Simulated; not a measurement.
# Fe2O6La2, PBE +U: a self-consistent calculation at fixed positions

Program: an electronic-structure code (development build), plane waves with its own PAW datasets. The cell is a known structure type with other elements put in, at an estimated volume. It was generated, and needn't be a real material.

## Input

Lengths are in Å, energies in eV and positions fractional. Keys for the starting density, mixing and convergence are left out.

```yaml
crystal:
  lattice:
    - [3.98622995, 0.0, 0.0]
    - [0.0, 3.98622995, 0.0]
    - [0.0, 0.0, 7.9724599]
  atoms:
    - { symbol: Fe, position: [0.0, 0.0, 0.0], spin: 4.0 }
    - { symbol: Fe, position: [0.0, 0.0, 0.5], spin: -4.0 }
    - { symbol: O, position: [0.5, 0.0, 0.0] }
    - { symbol: O, position: [0.5, 0.0, 0.5] }
    - { symbol: O, position: [0.0, 0.5, 0.0] }
    - { symbol: O, position: [0.0, 0.5, 0.5] }
    - { symbol: O, position: [0.0, 0.0, 0.25] }
    - { symbol: O, position: [0.0, 0.0, 0.75] }
    - { symbol: La, position: [0.5, 0.5, 0.25] }
    - { symbol: La, position: [0.5, 0.5, 0.75] }
kpoints:
  mp_grid: { grid: [5, 5, 3], shift: [0.0, 0.0, 0.5] }
magnetization:
  spin_polarized: true
scf:
  occupations: { method: fermi_dirac }
hamiltonian:
  pseudopotentials: { kind: paw }
  xc: pbe
  hubbard:
    sites: [{ species: Fe, l: d, u_eff: 5.29 }]
    projectors: all-electron-ortho-atomic
basis:
  ecutwfc: 420
```

## Result

- Free energy: -24869.4276 eV per cell, -2486.9428 eV per atom (its zero depends on the PAW datasets)
- Energy extrapolated to zero smearing: -24869.4270 eV per cell
- Valence electrons: 90
- k-points at the start of the run: 12
- Spin: collinear
- Total spin moment of the cell: about 0.0 μB

Electrons near each atom are the smooth valence density's integral over a sphere (radii in Å: Fe 1.40, O 0.95, La 1.40). The spheres may overlap, only waves up to 11 Å⁻¹ are summed, and the values aren't ionic charges. The spin moments are the program's own, from other spheres that don't overlap.

| Atom | Electrons | Spin moment, μB |
|---|---|---|
| Fe 1 | 15.98 | 3.95 |
| Fe 2 | 15.98 | -3.95 |
| O 3 | 5.70 | 0.17 |
| O 4 | 5.70 | -0.17 |
| O 5 | 5.70 | 0.17 |
| O 6 | 5.70 | -0.17 |
| O 7 | 5.69 | 0.00 |
| O 8 | 5.69 | 0.00 |
| La 9 | 8.04 | 0.00 |
| La 10 | 8.04 | 0.00 |

Long-wave Fourier components of the smooth valence density, as the integral over the cell of the density times exp(-iG·r), in electrons:

| h k l | d, Å | Re | Im |
|---|---|---|---|
| 0 0 2 | 3.986 | 24.1 | 0.00 |
| 0 1 0 | 3.986 | 24.1 | 0.00 |
| 1 0 0 | 3.986 | 24.1 | 0.00 |
| 0 1 2 | 2.819 | 19.9 | 0.00 |
| 0 1 -2 | 2.819 | 19.9 | 0.00 |
| 1 0 2 | 2.819 | 19.9 | 0.00 |
| 1 0 -2 | 2.819 | 19.9 | 0.00 |
| 1 1 0 | 2.819 | 19.9 | 0.00 |
| 1 -1 0 | 2.819 | 19.9 | 0.00 |
| 1 1 2 | 2.301 | -7.49 | 0.00 |
| 1 1 -2 | 2.301 | -7.49 | 0.00 |
| 1 -1 2 | 2.301 | -7.49 | 0.00 |
| 1 -1 -2 | 2.301 | -7.49 | 0.00 |
| 0 0 4 | 1.993 | 37.4 | 0.00 |

This state isn't known to be the ground state.
